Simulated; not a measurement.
# Cl2H2Ca2, PBE: a self-consistent calculation at fixed positions

Program: an electronic-structure code (development build), plane waves with its own PAW datasets. The cell is strained, with displaced atoms. It was generated, and needn't be a real material.

## Input

Lengths are in Å, energies in eV and positions fractional. Keys for the starting density, mixing and convergence are left out.

```yaml
crystal:
  lattice:
    - [3.891771, -0.104362, -0.012253]
    - [-0.104362, 3.922289, -0.002571]
    - [-0.021794, -0.004572, 6.81961]
  atoms:
    - { symbol: Cl, position: [0.183372, 0.225924, 0.646145] }
    - { symbol: Cl, position: [0.738121, 0.762801, 0.344111] }
    - { symbol: H, position: [0.747843, 0.29129, 0.994885] }
    - { symbol: H, position: [0.252903, 0.699167, 0.998668] }
    - { symbol: Ca, position: [0.23824, 0.233792, 0.185314] }
    - { symbol: Ca, position: [0.759492, 0.670851, 0.831647] }
kpoints:
  mp_grid: { grid: [5, 5, 3], shift: [0.5, 0.5, 0.0] }
magnetization:
  spin_polarized: false
scf:
  occupations: { method: fermi_dirac }
  lower_state_search: "off"
hamiltonian:
  pseudopotentials: { kind: paw }
  xc: pbe
basis:
  ecutwfc: 420
```

## Result

- Free energy: -5832.9363 eV per cell, -972.1560 eV per atom (its zero depends on the PAW datasets)
- Energy extrapolated to zero smearing: -5832.9363 eV per cell
- Valence electrons: 36
- k-points at the start of the run: 38
- Spin: not polarised

Electrons near each atom are the smooth valence density's integral over a sphere (radii in Å: Cl 1.28, H 0.66, Ca 1.40). The spheres may overlap, only waves up to 11 Å⁻¹ are summed, and the values aren't ionic charges.

| Atom | Electrons |
|---|---|
| Cl 1 | 6.24 |
| Cl 2 | 6.24 |
| H 3 | 0.71 |
| H 4 | 0.68 |
| Ca 5 | 8.39 |
| Ca 6 | 8.50 |

Long-wave Fourier components of the smooth valence density, as its integral over the cell times exp(-iG·r), in electrons:

| h k l | d, Å | Re | Im |
|---|---|---|---|
| 0 0 1 | 6.819 | 2.41 | -0.57 |
| 0 1 0 | 3.918 | -2.00 | -0.77 |
| 1 0 0 | 3.888 | 2.45 | 0.42 |
| 0 0 2 | 3.410 | -8.33 | 0.69 |
| 0 1 -1 | 3.400 | 1.30 | 3.35 |
| 0 1 1 | 3.395 | -5.89 | -2.54 |
| 1 0 -1 | 3.387 | 4.02 | -0.93 |
| 1 0 1 | 3.368 | -5.05 | 2.12 |
| 1 -1 0 | 2.836 | 14.7 | -1.56 |
| 1 1 0 | 2.689 | -13.6 | -4.58 |
| 1 -1 -1 | 2.622 | -2.50 | -0.94 |
| 1 -1 1 | 2.616 | 1.38 | -3.06 |
| 0 1 -2 | 2.574 | 12.6 | 3.31 |
| 1 0 -2 | 2.572 | 12.0 | 1.72 |

This state isn't known to be the ground state.
